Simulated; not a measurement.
# Zn2Cl4, a composed functional: a self-consistent calculation at fixed positions

Program: an electronic-structure code (development build), plane waves with its own PAW datasets. The cell is strained, with displaced atoms. It was generated, and needn't be a real material.

## Input

Lengths are in Å, energies in eV and positions fractional. Keys for the starting density, mixing and convergence are left out.

```yaml
crystal:
  lattice:
    - [5.633528, 2.994993, 0.017484]
    - [-1.940717, 3.103895, 0.002095]
    - [-1.897207, 1.063548, 5.734314]
  atoms:
    - { symbol: Zn, position: [0.958065, 0.025764, 0.018363] }
    - { symbol: Zn, position: [0.470651, 0.492987, 0.975656] }
    - { symbol: Cl, position: [0.127001, 0.565641, 0.758628] }
    - { symbol: Cl, position: [0.632319, 0.143732, 0.765261] }
    - { symbol: Cl, position: [0.375256, 0.936437, 0.220735] }
    - { symbol: Cl, position: [0.882642, 0.3324, 0.213865] }
kpoints:
  mp_grid: { grid: [3, 5, 3], shift: [0.0, 0.5, 0.5] }
magnetization:
  spin_polarized: false
scf:
  occupations: { method: fermi_dirac, width: 0.0116 }
  lower_state_search: "off"
hamiltonian:
  pseudopotentials: { kind: paw }
  xc:
    exchange: { pbe: { weight: 1.0, kappa: 1.24, mu: 0.2403 } }
    correlation: lda
basis:
  ecutwfc: 420
```

## Result

- Free energy: -11157.6837 eV per cell, -1859.6139 eV per atom (its zero depends on the PAW datasets)
- Energy extrapolated to zero smearing: -11157.6837 eV per cell
- Valence electrons: 52
- k-points at the start of the run: 23
- Spin: not polarised

Electrons near each atom are the smooth valence density's integral over a sphere (radii in Å: Zn 1.40, Cl 1.28). The spheres may overlap, only waves up to 11 Å⁻¹ are summed, and the values aren't ionic charges.

| Atom | Electrons |
|---|---|
| Zn 1 | 11.51 |
| Zn 2 | 11.18 |
| Cl 3 | 6.31 |
| Cl 4 | 6.31 |
| Cl 5 | 6.30 |
| Cl 6 | 6.45 |

Long-wave Fourier components of the smooth valence density, as its integral over the cell times exp(-iG·r), in electrons:

| h k l | d, Å | Re | Im |
|---|---|---|---|
| 1 0 0 | 6.264 | 0.15 | 0.69 |
| 0 0 1 | 5.736 | 24.1 | 0.63 |
| 1 0 -1 | 4.660 | -0.34 | 3.59 |
| 1 0 1 | 3.901 | 0.20 | -1.41 |
| 0 1 1 | 3.481 | -0.27 | -8.13 |
| 0 1 0 | 3.478 | 0.47 | -5.60 |
| 1 -1 -1 | 3.209 | 15.4 | 4.71 |
| 2 0 0 | 3.132 | 15.3 | 7.38 |
| 1 -1 0 | 3.057 | 2.17 | 5.63 |
| 1 1 0 | 3.026 | 15.3 | 2.83 |
| 2 0 -1 | 2.979 | 0.97 | 8.55 |
| 1 1 1 | 2.900 | 3.00 | 2.04 |
| 0 0 2 | 2.868 | 3.31 | -1.06 |
| 1 0 -2 | 2.802 | -0.96 | 5.41 |

This state isn't known to be the ground state.
